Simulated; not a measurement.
# H2Nb2Zr2, PBE: a self-consistent calculation at fixed positions

Program: an electronic-structure code (development build), plane waves with its own PAW datasets. The cell is a known structure type with other elements put in, at an estimated volume. It was generated, and needn't be a real material.

## Input

Lengths are in Å, energies in eV and positions fractional. Keys for the starting density, mixing and convergence are left out.

```yaml
crystal:
  lattice:
    - [3.182784, 0.0, 0.0]
    - [0.0, 3.182784, 0.0]
    - [0.0, 0.0, 7.745788]
  atoms:
    - { symbol: H, position: [0.0, 0.5, 0.35] }
    - { symbol: H, position: [0.5, 0.0, 0.65] }
    - { symbol: Nb, position: [0.0, 0.5, 0.669] }
    - { symbol: Nb, position: [0.5, 0.0, 0.331] }
    - { symbol: Zr, position: [0.0, 0.5, 0.088] }
    - { symbol: Zr, position: [0.5, 0.0, 0.912] }
kpoints:
  mp_grid: { grid: [6, 6, 3], shift: [0.5, 0.5, 0.0] }
magnetization:
  spin_polarized: false
scf:
  occupations: { method: cold, width: 0.1252 }
  lower_state_search: "off"
hamiltonian:
  pseudopotentials: { kind: paw }
  xc: pbe
basis:
  ecutwfc: 420
```

## Result

- Free energy: -17501.9171 eV per cell, -2916.9862 eV per atom (its zero depends on the PAW datasets)
- Energy extrapolated to zero smearing: -17501.9158 eV per cell
- Valence electrons: 52
- k-points at the start of the run: 12
- Spin: not polarised

Electrons near each atom are the smooth valence density's integral over a sphere (radii in Å: H 0.66, Nb 1.40, Zr 1.40). The spheres may overlap, only waves up to 11 Å⁻¹ are summed, and the values aren't ionic charges.

| Atom | Electrons |
|---|---|
| H 1 | 0.65 |
| H 2 | 0.65 |
| Nb 3 | 11.29 |
| Nb 4 | 11.29 |
| Zr 5 | 10.80 |
| Zr 6 | 10.80 |

Long-wave Fourier components of the smooth valence density, as its integral over the cell times exp(-iG·r), in electrons:

| h k l | d, Å | Re | Im |
|---|---|---|---|
| 0 0 1 | 7.746 | 5.75 | 0.00 |
| 0 0 2 | 3.873 | -2.69 | 0.00 |
| 0 1 1 | 2.944 | 0.00 | -4.41 |
| 0 1 -1 | 2.944 | 0.00 | 4.41 |
| 1 0 1 | 2.944 | 0.00 | 4.41 |
| 1 0 -1 | 2.944 | 0.00 | -4.41 |
| 0 0 3 | 2.582 | 11.3 | 0.00 |
| 0 1 2 | 2.459 | 0.00 | 16.0 |
| 0 1 -2 | 2.459 | 0.00 | -16.0 |
| 1 0 2 | 2.459 | 0.00 | -16.0 |
| 1 0 -2 | 2.459 | 0.00 | 16.0 |
| 1 1 0 | 2.251 | -17.9 | 0.00 |
| 1 -1 0 | 2.251 | -17.9 | 0.00 |
| 1 1 1 | 2.161 | -1.63 | 0.00 |

This state isn't known to be the ground state.
